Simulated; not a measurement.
# Sb8Be8Na8, PBE: a self-consistent calculation at fixed positions

Program: an electronic-structure code (development build), plane waves with its own PAW datasets. The cell is disordered. It was generated, and needn't be a real material.

## Input

Lengths are in Å, energies in eV and positions fractional. Keys for the starting density, mixing and convergence are left out.

```yaml
crystal:
  lattice:
    - [8.921822, 0.838567, 1.506751]
    - [1.091171, 7.867899, 1.451456]
    - [1.180619, -1.393229, 8.471362]
  atoms:
    - { symbol: Sb, position: [0.238018, 0.900658, 0.198916] }
    - { symbol: Sb, position: [0.472659, 0.435398, 0.314431] }
    - { symbol: Sb, position: [0.889539, 0.016315, 0.288864] }
    - { symbol: Sb, position: [0.768162, 0.786783, 0.12996] }
    - { symbol: Sb, position: [0.283269, 0.239769, 0.225385] }
    - { symbol: Sb, position: [0.040189, 0.839642, 0.842915] }
    - { symbol: Sb, position: [0.330297, 0.216156, 0.556289] }
    - { symbol: Sb, position: [0.082329, 0.45302, 0.803037] }
    - { symbol: Be, position: [0.626498, 0.049883, 0.529975] }
    - { symbol: Be, position: [0.724834, 0.419998, 0.726639] }
    - { symbol: Be, position: [0.066507, 0.272837, 0.072122] }
    - { symbol: Be, position: [0.165156, 0.107347, 0.827153] }
    - { symbol: Be, position: [0.521541, 0.681566, 0.108675] }
    - { symbol: Be, position: [0.739231, 0.508498, 0.303696] }
    - { symbol: Be, position: [0.525013, 0.42382, 0.600385] }
    - { symbol: Be, position: [0.44999, 0.447853, 0.013178] }
    - { symbol: Na, position: [0.462186, 0.138308, 0.859428] }
    - { symbol: Na, position: [0.001001, 0.184241, 0.539729] }
    - { symbol: Na, position: [0.117087, 0.597829, 0.118608] }
    - { symbol: Na, position: [0.784156, 0.703235, 0.542078] }
    - { symbol: Na, position: [0.43842, 0.736181, 0.812365] }
    - { symbol: Na, position: [0.76836, 0.308583, 0.025019] }
    - { symbol: Na, position: [0.152903, 0.672115, 0.496061] }
    - { symbol: Na, position: [0.460737, 0.834155, 0.42642] }
kpoints:
  mp_grid: { grid: [2, 3, 2], shift: [0.5, 0.5, 0.0] }
magnetization:
  spin_polarized: false
scf:
  occupations: { method: fermi_dirac }
  lower_state_search: "off"
hamiltonian:
  pseudopotentials: { kind: paw }
  xc: pbe
basis:
  ecutwfc: 420
```

## Result

- Free energy: -64497.4664 eV per cell, -2687.3944 eV per atom (its zero depends on the PAW datasets)
- Energy extrapolated to zero smearing: -64497.2724 eV per cell
- Valence electrons: 208
- k-points at the start of the run: 6
- Spin: not polarised

Electrons near each atom are the smooth valence density's integral over a sphere (radii in Å: Sb 1.40, Be 1.31, Na 1.40). The spheres may overlap, only waves up to 11 Å⁻¹ are summed, and the values aren't ionic charges.

| Atom | Electrons |
|---|---|
| Sb 1 | 13.09 |
| Sb 2 | 13.22 |
| Sb 3 | 13.04 |
| Sb 4 | 13.04 |
| Sb 5 | 13.15 |
| Sb 6 | 13.05 |
| Sb 7 | 13.17 |
| Sb 8 | 13.03 |
| Be 9 | 1.41 |
| Be 10 | 1.29 |
| Be 11 | 1.46 |
| Be 12 | 1.53 |
| Be 13 | 1.56 |
| Be 14 | 1.37 |
| Be 15 | 1.38 |
| Be 16 | 1.45 |
| Na 17 | 8.30 |
| Na 18 | 8.25 |
| Na 19 | 8.36 |
| Na 20 | 8.30 |
| Na 21 | 8.29 |
| Na 22 | 8.32 |
| Na 23 | 8.29 |
| Na 24 | 8.33 |

Long-wave Fourier components of the smooth valence density, as the integral over the cell of the density times exp(-iG·r), in electrons:

| h k l | d, Å | Re | Im |
|---|---|---|---|
| 1 0 0 | 8.439 | 9.42 | -30.3 |
| 0 0 1 | 8.311 | -1.31 | -24.9 |
| 0 1 0 | 7.808 | 5.08 | 5.41 |
| 1 0 1 | 6.983 | 14.9 | 18.1 |
| 1 1 0 | 6.624 | -9.24 | 15.2 |
| 0 1 -1 | 5.796 | -3.47 | 20.3 |
| 1 1 1 | 5.739 | 7.64 | -10.4 |
| 0 1 1 | 5.591 | -1.42 | -2.26 |
| 1 0 -1 | 5.232 | 8.41 | -2.33 |
| 1 -1 0 | 5.123 | 21.2 | -10.5 |
| 1 -1 1 | 4.797 | -17.6 | -34.9 |
| 1 1 -1 | 4.758 | 0.91 | 19.7 |
| 2 0 1 | 4.279 | 11.8 | 20.2 |
| 1 0 2 | 4.228 | 4.96 | 7.43 |

This state isn't known to be the ground state.
